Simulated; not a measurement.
# Pu10Si6, r2SCAN: a self-consistent calculation at fixed positions

Program: an electronic-structure code (development build), plane waves with its own PAW datasets. The cell is a known structure type with other elements put in, at an estimated volume. It was generated, and needn't be a real material.

## Input

Lengths are in Å, energies in eV and positions fractional. Keys for the starting density, mixing and convergence are left out.

```yaml
crystal:
  lattice:
    - [8.307371, 0.0, 0.0]
    - [-4.153685, 7.194395, 0.0]
    - [0.0, 0.0, 6.2702]
  atoms:
    - { symbol: Pu, position: [0.3333, 0.6667, 0.0] }
    - { symbol: Pu, position: [0.6666, 0.3333, 0.5] }
    - { symbol: Pu, position: [0.6667, 0.3333, 0.0] }
    - { symbol: Pu, position: [0.3334, 0.6667, 0.5] }
    - { symbol: Pu, position: [0.24, 0.0, 0.25] }
    - { symbol: Pu, position: [0.24, 0.24, 0.75] }
    - { symbol: Pu, position: [0.0, 0.24, 0.25] }
    - { symbol: Pu, position: [0.76, 0.0, 0.75] }
    - { symbol: Pu, position: [0.76, 0.76, 0.25] }
    - { symbol: Pu, position: [0.0, 0.76, 0.75] }
    - { symbol: Si, position: [0.58, 0.0, 0.25] }
    - { symbol: Si, position: [0.58, 0.58, 0.75] }
    - { symbol: Si, position: [0.0, 0.58, 0.25] }
    - { symbol: Si, position: [0.42, 0.0, 0.75] }
    - { symbol: Si, position: [0.42, 0.42, 0.25] }
    - { symbol: Si, position: [0.0, 0.42, 0.75] }
kpoints:
  mp_grid: { grid: [3, 3, 3], shift: [0.0, 0.0, 0.5] }
magnetization:
  spin_polarized: false
scf:
  occupations: { method: fermi_dirac }
hamiltonian:
  pseudopotentials: { kind: paw }
  xc: r2scan
basis:
  ecutwfc: 500
```

## Result

- Free energy: -154596.9356 eV per cell, -9662.3085 eV per atom (its zero depends on the PAW datasets)
- Energy extrapolated to zero smearing: -154595.8950 eV per cell
- Valence electrons: 184
- k-points at the start of the run: 14 (the crystal's symmetry wasn't imposed)
- Spin: not polarised

Electrons near each atom are the smooth valence density's integral over a sphere (radii in Å: Pu 1.40, Si 1.40). The spheres may overlap, only waves up to 11 Å⁻¹ are summed, and the values aren't ionic charges.

| Atom | Electrons |
|---|---|
| Pu 1 | 13.35 |
| Pu 2 | 13.35 |
| Pu 3 | 13.35 |
| Pu 4 | 13.35 |
| Pu 5 | 13.22 |
| Pu 6 | 13.22 |
| Pu 7 | 13.22 |
| Pu 8 | 13.22 |
| Pu 9 | 13.22 |
| Pu 10 | 13.22 |
| Si 11 | 3.44 |
| Si 12 | 3.44 |
| Si 13 | 3.44 |
| Si 14 | 3.44 |
| Si 15 | 3.44 |
| Si 16 | 3.44 |

Long-wave Fourier components of the smooth valence density, as the integral over the cell of the density times exp(-iG·r), in electrons:

| h k l | d, Å | Re | Im |
|---|---|---|---|
| 0 1 0 | 7.194 | -1.56 | 0.00 |
| 1 0 0 | 7.194 | -1.57 | 0.00 |
| 1 -1 0 | 7.194 | -1.57 | 0.00 |
| 0 1 1 | 4.727 | -0.03 | 0.00 |
| 0 1 -1 | 4.727 | 0.03 | 0.00 |
| 1 0 1 | 4.727 | 0.05 | 0.00 |
| 1 0 -1 | 4.727 | -0.02 | 0.00 |
| 1 -1 1 | 4.727 | -0.05 | 0.00 |
| 1 -1 -1 | 4.727 | 0.02 | 0.00 |
| 1 1 0 | 4.154 | 18.5 | 0.00 |
| 1 -2 0 | 4.154 | 18.5 | 0.00 |
| 2 -1 0 | 4.154 | 18.5 | 0.00 |
| 0 2 0 | 3.597 | -29.1 | 0.00 |
| 2 0 0 | 3.597 | -29.1 | 0.00 |

This state isn't known to be the ground state.
